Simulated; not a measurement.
# Bi2YIH4, PBEsol: a self-consistent calculation at fixed positions

Program: an electronic-structure code (development build), plane waves with its own PAW datasets. The cell is a known structure type with other elements put in, at an estimated volume. It was generated, and needn't be a real material.

## Input

Lengths are in Å, energies in eV and positions fractional. Keys for the starting density, mixing and convergence are left out.

```yaml
crystal:
  lattice:
    - [3.913767, 0.0, 0.0]
    - [0.0, 3.913767, 0.0]
    - [0.0, 0.0, 9.591375]
  atoms:
    - { symbol: Bi, position: [0.5, 0.5, 0.7414] }
    - { symbol: Bi, position: [0.5, 0.5, 0.2586] }
    - { symbol: "Y", position: [0.0, 0.0, 0.0] }
    - { symbol: I, position: [0.0, 0.0, 0.5] }
    - { symbol: H, position: [0.5, 0.0, 0.858] }
    - { symbol: H, position: [0.0, 0.5, 0.858] }
    - { symbol: H, position: [0.5, 0.0, 0.142] }
    - { symbol: H, position: [0.0, 0.5, 0.142] }
kpoints:
  mp_grid: { grid: [5, 5, 2], shift: [0.5, 0.5, 0.5] }
magnetization:
  spin_polarized: false
scf:
  occupations: { method: cold, width: 0.2921 }
  lower_state_search: "off"
hamiltonian:
  pseudopotentials: { kind: paw }
  xc: pbesol
basis:
  ecutwfc: 420
```

## Result

- Free energy: -35774.0073 eV per cell, -4471.7509 eV per atom (its zero depends on the PAW datasets)
- Energy extrapolated to zero smearing: -35774.0142 eV per cell
- Valence electrons: 62
- k-points at the start of the run: 6
- Spin: not polarised

Electrons near each atom are the smooth valence density's integral over a sphere (radii in Å: Bi 1.40, Y 1.40, I 1.40, H 0.66). The spheres may overlap, only waves up to 11 Å⁻¹ are summed, and the values aren't ionic charges.

| Atom | Electrons |
|---|---|
| Bi 1 | 12.71 |
| Bi 2 | 12.71 |
| Y 3 | 8.81 |
| I 4 | 15.05 |
| H 5 | 0.61 |
| H 6 | 0.61 |
| H 7 | 0.61 |
| H 8 | 0.61 |

Long-wave Fourier components of the smooth valence density, as its integral over the cell times exp(-iG·r), in electrons:

| h k l | d, Å | Re | Im |
|---|---|---|---|
| 0 0 1 | 9.591 | -5.12 | 0.00 |
| 0 0 2 | 4.796 | -1.63 | 0.00 |
| 0 1 0 | 3.914 | -0.97 | 0.00 |
| 1 0 0 | 3.914 | -0.97 | 0.00 |
| 0 1 1 | 3.624 | -4.46 | 0.00 |
| 0 1 -1 | 3.624 | -4.46 | 0.00 |
| 1 0 1 | 3.624 | -4.46 | 0.00 |
| 1 0 -1 | 3.624 | -4.46 | 0.00 |
| 0 0 3 | 3.197 | -4.88 | 0.00 |
| 0 1 2 | 3.032 | 31.2 | 0.00 |
| 0 1 -2 | 3.032 | 31.2 | 0.00 |
| 1 0 2 | 3.032 | 31.2 | 0.00 |
| 1 0 -2 | 3.032 | 31.2 | 0.00 |
| 1 1 0 | 2.768 | 25.9 | 0.00 |

This state isn't known to be the ground state.
